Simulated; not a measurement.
# LaSi2Co2, a composed functional: a self-consistent calculation at fixed positions

Program: an electronic-structure code (development build), plane waves with its own PAW datasets. The cell is strained, with displaced atoms. It was generated, and needn't be a real material.

## Input

Lengths are in Å, energies in eV and positions fractional. Keys for the starting density, mixing and convergence are left out.

```yaml
crystal:
  lattice:
    - [-0.012296, 4.119702, 0.006993]
    - [4.088108, -0.012296, 0.043177]
    - [1.983746, 2.044931, -5.076982]
  atoms:
    - { symbol: La, position: [0.00983, 0.005176, 0.992452] }
    - { symbol: Si, position: [0.352193, 0.32754, 0.268086] }
    - { symbol: Si, position: [0.594642, 0.616053, 0.766137] }
    - { symbol: Co, position: [0.758095, 0.248917, 0.498801] }
    - { symbol: Co, position: [0.260329, 0.738917, 0.514137] }
kpoints:
  mp_grid: { grid: [5, 5, 4], shift: [0.0, 0.5, 0.5] }
magnetization:
  spin_polarized: false
scf:
  occupations: { method: fermi_dirac }
  lower_state_search: "off"
hamiltonian:
  pseudopotentials: { kind: paw }
  xc: { exchange: r2scan, correlation: pbe }
basis:
  ecutwfc: 500
```

## Result

- Free energy: -17806.5049 eV per cell, -3561.3010 eV per atom (its zero depends on the PAW datasets)
- Energy extrapolated to zero smearing: -17806.4574 eV per cell
- Valence electrons: 53
- k-points at the start of the run: 50
- Spin: not polarised

Electrons near each atom are the smooth valence density's integral over a sphere (radii in Å: La 1.40, Si 1.40, Co 1.39). The spheres may overlap, only waves up to 11 Å⁻¹ are summed, and the values aren't ionic charges.

| Atom | Electrons |
|---|---|
| La 1 | 8.26 |
| Si 2 | 3.62 |
| Si 3 | 3.59 |
| Co 4 | 16.74 |
| Co 5 | 16.77 |

Long-wave Fourier components of the smooth valence density, as its integral over the cell times exp(-iG·r), in electrons:

| h k l | d, Å | Re | Im |
|---|---|---|---|
| 0 0 1 | 5.101 | -23.0 | 1.60 |
| 1 0 0 | 3.825 | 2.81 | -0.80 |
| 0 1 0 | 3.822 | 2.53 | -0.63 |
| 1 0 1 | 3.815 | 4.68 | -0.40 |
| 0 1 1 | 3.767 | 2.25 | -0.13 |
| 1 -1 0 | 2.910 | -19.1 | 2.28 |
| 1 1 1 | 2.893 | -19.2 | 1.84 |
| 0 1 -1 | 2.642 | 6.03 | 0.22 |
| 1 0 -1 | 2.627 | 2.98 | -0.04 |
| 1 0 2 | 2.618 | 1.62 | 0.40 |
| 0 1 2 | 2.587 | 5.25 | 0.09 |
| 0 0 2 | 2.551 | 24.3 | -1.30 |
| 1 -1 1 | 2.542 | 25.3 | -3.05 |
| 1 1 0 | 2.535 | 25.5 | -0.78 |

This state isn't known to be the ground state.
